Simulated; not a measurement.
# Ta2O6Ca2, a composed functional: a self-consistent calculation at fixed positions

Program: an electronic-structure code (development build), plane waves with its own PAW datasets. The cell is a known structure type with other elements put in, at an estimated volume. It was generated, and needn't be a real material.

## Input

Lengths are in Å, energies in eV and positions fractional. Keys for the starting density, mixing and convergence are left out.

```yaml
crystal:
  lattice:
    - [5.681251, 0.0, 0.0]
    - [-2.840625, 4.920113, 0.0]
    - [0.0, -3.280072, 4.698632]
  atoms:
    - { symbol: Ta, position: [0.0, 0.0, 0.0] }
    - { symbol: Ta, position: [0.5, 0.0, 0.5] }
    - { symbol: O, position: [0.8108, 0.5117, 0.753] }
    - { symbol: O, position: [0.2413, 0.0521, 0.753] }
    - { symbol: O, position: [0.7009, 0.9422, 0.753] }
    - { symbol: O, position: [0.7413, 0.9422, 0.253] }
    - { symbol: O, position: [0.2009, 0.5117, 0.253] }
    - { symbol: O, position: [0.3108, 0.0521, 0.253] }
    - { symbol: Ca, position: [0.2492, 0.4984, 0.7476] }
    - { symbol: Ca, position: [0.7492, 0.4984, 0.2476] }
kpoints:
  mp_grid: { grid: [4, 5, 4], shift: [0.5, 0.5, 0.5] }
magnetization:
  spin_polarized: false
scf:
  occupations: { method: methfessel_paxton, width: 0.0529 }
  lower_state_search: "off"
hamiltonian:
  pseudopotentials: { kind: paw }
  xc:
    exchange: { pbe: { weight: 1.0, kappa: 0.602, mu: 0.2172 } }
    correlation: lyp
basis:
  ecutwfc: 420
```

## Result

- Free energy: -26863.4193 eV per cell, -2686.3419 eV per atom (its zero depends on the PAW datasets)
- Energy extrapolated to zero smearing: -26863.4193 eV per cell
- Valence electrons: 82
- k-points at the start of the run: 40
- Spin: not polarised

Electrons near each atom are the smooth valence density's integral over a sphere (radii in Å: Ta 1.40, O 0.95, Ca 1.40). The spheres may overlap, only waves up to 11 Å⁻¹ are summed, and the values aren't ionic charges.

| Atom | Electrons |
|---|---|
| Ta 1 | 11.75 |
| Ta 2 | 11.75 |
| O 3 | 5.76 |
| O 4 | 5.76 |
| O 5 | 5.76 |
| O 6 | 5.76 |
| O 7 | 5.76 |
| O 8 | 5.76 |
| Ca 9 | 8.37 |
| Ca 10 | 8.37 |

Long-wave Fourier components of the smooth valence density, as its integral over the cell times exp(-iG·r), in electrons:

| h k l | d, Å | Re | Im |
|---|---|---|---|
| 0 1 0 | 4.034 | 12.5 | 0.98 |
| 1 0 -1 | 4.034 | 12.5 | -0.98 |
| 1 -1 1 | 4.034 | 12.5 | 0.98 |
| 0 1 -2 | 2.865 | 15.4 | -1.46 |
| 1 0 1 | 2.865 | 15.4 | 1.46 |
| 1 -1 -1 | 2.865 | 15.4 | -1.46 |
| 1 1 -1 | 2.841 | 13.2 | 0.00 |
| 1 -2 1 | 2.841 | 13.2 | 0.00 |
| 2 -1 0 | 2.841 | 13.2 | 0.00 |
| 1 1 0 | 2.431 | -10.1 | 0.20 |
| 1 1 -2 | 2.431 | 10.1 | 0.20 |
| 1 -2 0 | 2.431 | 10.1 | 0.20 |
| 1 -2 2 | 2.431 | -10.1 | 0.20 |
| 2 -1 1 | 2.431 | 10.1 | -0.20 |

This state isn't known to be the ground state.
